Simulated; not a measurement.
# Sr2ZnN2, PBE: a self-consistent calculation at fixed positions

Program: an electronic-structure code (development build), plane waves with its own PAW datasets. The cell is strained, with displaced atoms. It was generated, and needn't be a real material.

## Input

Lengths are in Å, energies in eV and positions fractional. Keys for the starting density, mixing and convergence are left out.

```yaml
crystal:
  lattice:
    - [0.055043, 3.650302, -0.037856]
    - [3.810242, 0.055043, 0.076939]
    - [1.803622, 1.916153, -6.422803]
  atoms:
    - { symbol: Sr, position: [0.323348, 0.325682, 0.322761] }
    - { symbol: Sr, position: [0.645946, 0.638007, 0.685752] }
    - { symbol: Zn, position: [0.002876, 0.001912, 0.001192] }
    - { symbol: "N", position: [0.131682, 0.166101, 0.703208] }
    - { symbol: "N", position: [0.869588, 0.861012, 0.292982] }
kpoints:
  mp_grid: { grid: [5, 5, 3], shift: [0.5, 0.5, 0.5] }
magnetization:
  spin_polarized: false
scf:
  occupations: { method: fermi_dirac }
  lower_state_search: "off"
hamiltonian:
  pseudopotentials: { kind: paw }
  xc: pbe
basis:
  ecutwfc: 420
```

## Result

- Free energy: -11177.9199 eV per cell, -2235.5840 eV per atom (its zero depends on the PAW datasets)
- Energy extrapolated to zero smearing: -11177.9183 eV per cell
- Valence electrons: 42
- k-points at the start of the run: 38
- Spin: not polarised

Electrons near each atom are the smooth valence density's integral over a sphere (radii in Å: Sr 1.40, Zn 1.40, N 1.02). The spheres may overlap, only waves up to 11 Å⁻¹ are summed, and the values aren't ionic charges.

| Atom | Electrons |
|---|---|
| Sr 1 | 8.20 |
| Sr 2 | 8.18 |
| Zn 3 | 11.76 |
| N 4 | 4.77 |
| N 5 | 4.77 |

Long-wave Fourier components of the smooth valence density, as the integral over the cell of the density times exp(-iG·r), in electrons:

| h k l | d, Å | Re | Im |
|---|---|---|---|
| 0 0 1 | 6.437 | 1.37 | 0.07 |
| 0 1 0 | 3.692 | 7.62 | -1.25 |
| 0 1 1 | 3.611 | 8.35 | -1.06 |
| 1 0 1 | 3.530 | 7.12 | -0.62 |
| 1 0 0 | 3.491 | 8.66 | -0.76 |
| 0 0 2 | 3.219 | -4.52 | 0.06 |
| 0 1 -1 | 2.907 | 10.6 | 1.83 |
| 1 0 2 | 2.809 | 10.2 | -0.03 |
| 0 1 2 | 2.792 | 10.5 | 0.66 |
| 1 0 -1 | 2.751 | 10.5 | 1.03 |
| 1 1 1 | 2.675 | 21.9 | 0.66 |
| 1 -1 0 | 2.595 | 21.3 | 0.32 |
| 1 1 0 | 2.481 | 3.32 | -0.73 |
| 1 1 2 | 2.458 | 2.44 | -0.67 |

This state isn't known to be the ground state.
